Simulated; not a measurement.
# Bi4N4Si2, a composed functional: a self-consistent calculation at fixed positions

Program: an electronic-structure code (development build), plane waves with its own PAW datasets. The cell is a known structure type with other elements put in, at an estimated volume. It was generated, and needn't be a real material.

## Input

Lengths are in Å, energies in eV and positions fractional. Keys for the starting density, mixing and convergence are left out.

```yaml
crystal:
  lattice:
    - [5.572911, 3.441456, 0.0]
    - [5.572911, -3.441456, 0.0]
    - [0.0, 0.0, -6.111334]
  atoms:
    - { symbol: Bi, position: [0.317, 0.031, 0.647] }
    - { symbol: Bi, position: [0.683, 0.969, 0.147] }
    - { symbol: Bi, position: [0.969, 0.683, 0.647] }
    - { symbol: Bi, position: [0.031, 0.317, 0.147] }
    - { symbol: "N", position: [0.343, 0.059, 0.303] }
    - { symbol: "N", position: [0.657, 0.941, 0.803] }
    - { symbol: "N", position: [0.941, 0.657, 0.303] }
    - { symbol: "N", position: [0.059, 0.343, 0.803] }
    - { symbol: Si, position: [0.27, 0.73, 0.77] }
    - { symbol: Si, position: [0.73, 0.27, 0.27] }
kpoints:
  mp_grid: { grid: [2, 2, 2], shift: [0, 0, 0] }
magnetization:
  spin_polarized: false
scf:
  occupations: { method: gaussian, width: 0.0492 }
hamiltonian:
  pseudopotentials: { kind: paw }
  xc: { preset: r2scan0, exx: 0.137 }
total_charge: -1
basis:
  ecutwfc: 500
```

## Result

The hybrid ran on the mesh above. Its free energy and density were then corrected to a 3×3×3 mesh, by adding the change that an r2SCAN run showed between the two meshes.

- Free energy: -52429.3522 eV per cell, -5242.9352 eV per atom (its zero depends on the PAW datasets)
- Valence electrons: 89
- k-points at the start of the run: 6
- Spin: not polarised

Electrons near each atom are the smooth valence density's integral over a sphere (radii in Å: Bi 1.40, N 1.02, Si 1.40). The spheres may overlap, only waves up to 11 Å⁻¹ are summed, and the values aren't ionic charges.

| Atom | Electrons |
|---|---|
| Bi 1 | 13.14 |
| Bi 2 | 13.14 |
| Bi 3 | 13.14 |
| Bi 4 | 13.14 |
| N 5 | 4.82 |
| N 6 | 4.82 |
| N 7 | 4.82 |
| N 8 | 4.82 |
| Si 9 | 3.78 |
| Si 10 | 3.78 |

Long-wave Fourier components of the smooth valence density, as its integral over the cell times exp(-iG·r), in electrons:

| h k l | d, Å | Re | Im |
|---|---|---|---|
| 0 1 0 | 5.856 | 16.7 | 0.00 |
| 1 0 0 | 5.856 | 16.7 | 0.00 |
| 1 1 0 | 5.573 | -36.4 | 0.00 |
| 0 1 1 | 4.228 | -12.4 | -9.74 |
| 0 1 -1 | 4.228 | 12.4 | -9.74 |
| 1 0 1 | 4.228 | 12.4 | 9.74 |
| 1 0 -1 | 4.228 | -12.4 | 9.74 |
| 1 -1 0 | 3.442 | -14.4 | 0.00 |
| 1 2 0 | 3.269 | -28.7 | 0.00 |
| 2 1 0 | 3.269 | -28.7 | 0.00 |
| 0 0 2 | 3.056 | -22.4 | -21.5 |
| 1 -1 1 | 2.999 | 11.1 | 22.9 |
| 1 -1 -1 | 2.999 | -11.1 | 22.9 |
| 0 2 0 | 2.928 | 4.13 | 0.00 |

This state isn't known to be the ground state.
